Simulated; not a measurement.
# Sn4GaHf3, HSE06: a self-consistent calculation at fixed positions

Program: an electronic-structure code (development build), plane waves with its own PAW datasets. The cell is a crystal's, with a point defect. It was generated, and needn't be a real material.

## Input

Lengths are in Å, energies in eV and positions fractional. Keys for the starting density, mixing and convergence are left out.

```yaml
crystal:
  lattice:
    - [5.809855, -0.284603, 0.10006]
    - [-0.284603, 5.403215, -0.069839]
    - [0.10006, -0.069839, 5.671029]
  atoms:
    - { symbol: Sn, position: [0.832368, 0.852363, 0.879469] }
    - { symbol: Sn, position: [0.654256, 0.164034, 0.342733] }
    - { symbol: Sn, position: [0.3724, 0.640344, 0.187064] }
    - { symbol: Sn, position: [0.159546, 0.364143, 0.661287] }
    - { symbol: Ga, position: [0.127702, 0.131897, 0.138215] }
    - { symbol: Hf, position: [0.360389, 0.854415, 0.649806] }
    - { symbol: Hf, position: [0.648162, 0.314947, 0.841108] }
    - { symbol: Hf, position: [0.841701, 0.653518, 0.340851] }
kpoints:
  mp_grid: { grid: [2, 2, 2], shift: [0, 0, 0] }
magnetization:
  spin_polarized: false
scf:
  occupations: { method: fermi_dirac, width: 0.0109 }
hamiltonian:
  pseudopotentials: { kind: paw }
  xc: hse06
basis:
  ecutwfc: 420
```

## Result

The hybrid ran on the mesh above. Its free energy and density were then corrected to a 3×4×3 mesh, by adding the change that a PBE run showed between the two meshes.

- Free energy: -75062.1225 eV per cell, -9382.7653 eV per atom (its zero depends on the PAW datasets)
- Valence electrons: 147
- k-points at the start of the run: 8
- Spin: not polarised

Electrons near each atom are the smooth valence density's integral over a sphere (radii in Å: Sn 1.40, Ga 1.40, Hf 1.40). The spheres may overlap, only waves up to 11 Å⁻¹ are summed, and the values aren't ionic charges.

| Atom | Electrons |
|---|---|
| Sn 1 | 12.50 |
| Sn 2 | 12.48 |
| Sn 3 | 12.37 |
| Sn 4 | 12.33 |
| Ga 5 | 11.91 |
| Hf 6 | 23.95 |
| Hf 7 | 23.91 |
| Hf 8 | 23.91 |

Long-wave Fourier components of the smooth valence density, as its integral over the cell times exp(-iG·r), in electrons:

| h k l | d, Å | Re | Im |
|---|---|---|---|
| 1 0 0 | 5.784 | -10.6 | 13.3 |
| 0 0 1 | 5.667 | -5.62 | 7.10 |
| 0 1 0 | 5.382 | -2.41 | 6.85 |
| 1 -1 0 | 4.154 | -10.9 | -15.2 |
| 1 0 1 | 4.117 | 10.1 | -8.80 |
| 1 0 -1 | 3.983 | -7.92 | 23.8 |
| 0 1 -1 | 3.947 | -9.94 | -23.6 |
| 0 1 1 | 3.859 | 13.2 | -8.13 |
| 1 1 0 | 3.756 | 3.46 | -7.10 |
| 1 -1 1 | 3.418 | 16.5 | -19.3 |
| 1 -1 -1 | 3.287 | 19.4 | 19.6 |
| 1 1 1 | 3.139 | 21.8 | 20.2 |
| 1 1 -1 | 3.123 | 17.1 | -5.60 |
| 2 0 0 | 2.892 | -25.6 | 7.05 |

This state isn't known to be the ground state.
